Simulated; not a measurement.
# Sc2Sb6Ba2, a composed functional: a self-consistent calculation at fixed positions

Program: an electronic-structure code (development build), plane waves with its own PAW datasets. The cell is a known structure type with other elements put in, at an estimated volume. It was generated, and needn't be a real material.

## Input

Lengths are in Å, energies in eV and positions fractional. Keys for the starting density, mixing and convergence are left out.

```yaml
crystal:
  lattice:
    - [7.25644, 0.0, 0.0]
    - [-3.62822, 6.284264, 0.0]
    - [0.0, 0.0, 6.227478]
  atoms:
    - { symbol: Sc, position: [0.0, 0.0, 0.0] }
    - { symbol: Sc, position: [0.0, 0.0, 0.5] }
    - { symbol: Sb, position: [0.1655, 0.331, 0.25] }
    - { symbol: Sb, position: [0.8345, 0.1655, 0.75] }
    - { symbol: Sb, position: [0.669, 0.8345, 0.25] }
    - { symbol: Sb, position: [0.8345, 0.669, 0.75] }
    - { symbol: Sb, position: [0.1655, 0.8345, 0.25] }
    - { symbol: Sb, position: [0.331, 0.1655, 0.75] }
    - { symbol: Ba, position: [0.3333, 0.6667, 0.75] }
    - { symbol: Ba, position: [0.6666, 0.3333, 0.25] }
kpoints:
  mp_grid: { grid: [2, 2, 2], shift: [0, 0, 0] }
magnetization:
  spin_polarized: false
scf:
  occupations: { method: fermi_dirac }
hamiltonian:
  pseudopotentials: { kind: paw }
  xc:
    exchange: pbe
    correlation: pbe
    exx: { coeff: 0.268, omega: 0.31 }
basis:
  ecutwfc: 420
```

## Result

The hybrid ran on the mesh above. Its free energy and density were then corrected to a 3×3×3 mesh, by adding the change that a PBE run showed between the two meshes.

- Free energy: -55119.1996 eV per cell, -5511.9200 eV per atom (its zero depends on the PAW datasets)
- Valence electrons: 132
- k-points at the start of the run: 6
- Spin: not polarised

Electrons near each atom are the smooth valence density's integral over a sphere (radii in Å: Sc 1.40, Sb 1.40, Ba 1.40). The spheres may overlap, only waves up to 11 Å⁻¹ are summed, and the values aren't ionic charges.

| Atom | Electrons |
|---|---|
| Sc 1 | 10.25 |
| Sc 2 | 10.25 |
| Sb 3 | 13.21 |
| Sb 4 | 13.21 |
| Sb 5 | 13.21 |
| Sb 6 | 13.21 |
| Sb 7 | 13.21 |
| Sb 8 | 13.21 |
| Ba 9 | 7.34 |
| Ba 10 | 7.34 |

Long-wave Fourier components of the smooth valence density, as its integral over the cell times exp(-iG·r), in electrons:

| h k l | d, Å | Re | Im |
|---|---|---|---|
| 0 1 0 | 6.284 | 25.2 | 0.00 |
| 1 0 0 | 6.284 | 25.2 | 0.00 |
| 1 -1 0 | 6.284 | 25.2 | 0.00 |
| 0 1 1 | 4.423 | 9.65 | 0.00 |
| 0 1 -1 | 4.423 | -9.65 | 0.00 |
| 1 0 1 | 4.423 | -9.65 | 0.00 |
| 1 0 -1 | 4.423 | 9.65 | 0.00 |
| 1 -1 1 | 4.423 | 9.65 | 0.00 |
| 1 -1 -1 | 4.423 | -9.65 | 0.00 |
| 1 1 0 | 3.628 | 3.42 | 0.00 |
| 1 -2 0 | 3.628 | 3.42 | 0.00 |
| 2 -1 0 | 3.628 | 3.42 | 0.01 |
| 0 2 0 | 3.142 | -18.0 | 0.00 |
| 2 0 0 | 3.142 | -18.0 | 0.00 |

This state isn't known to be the ground state.
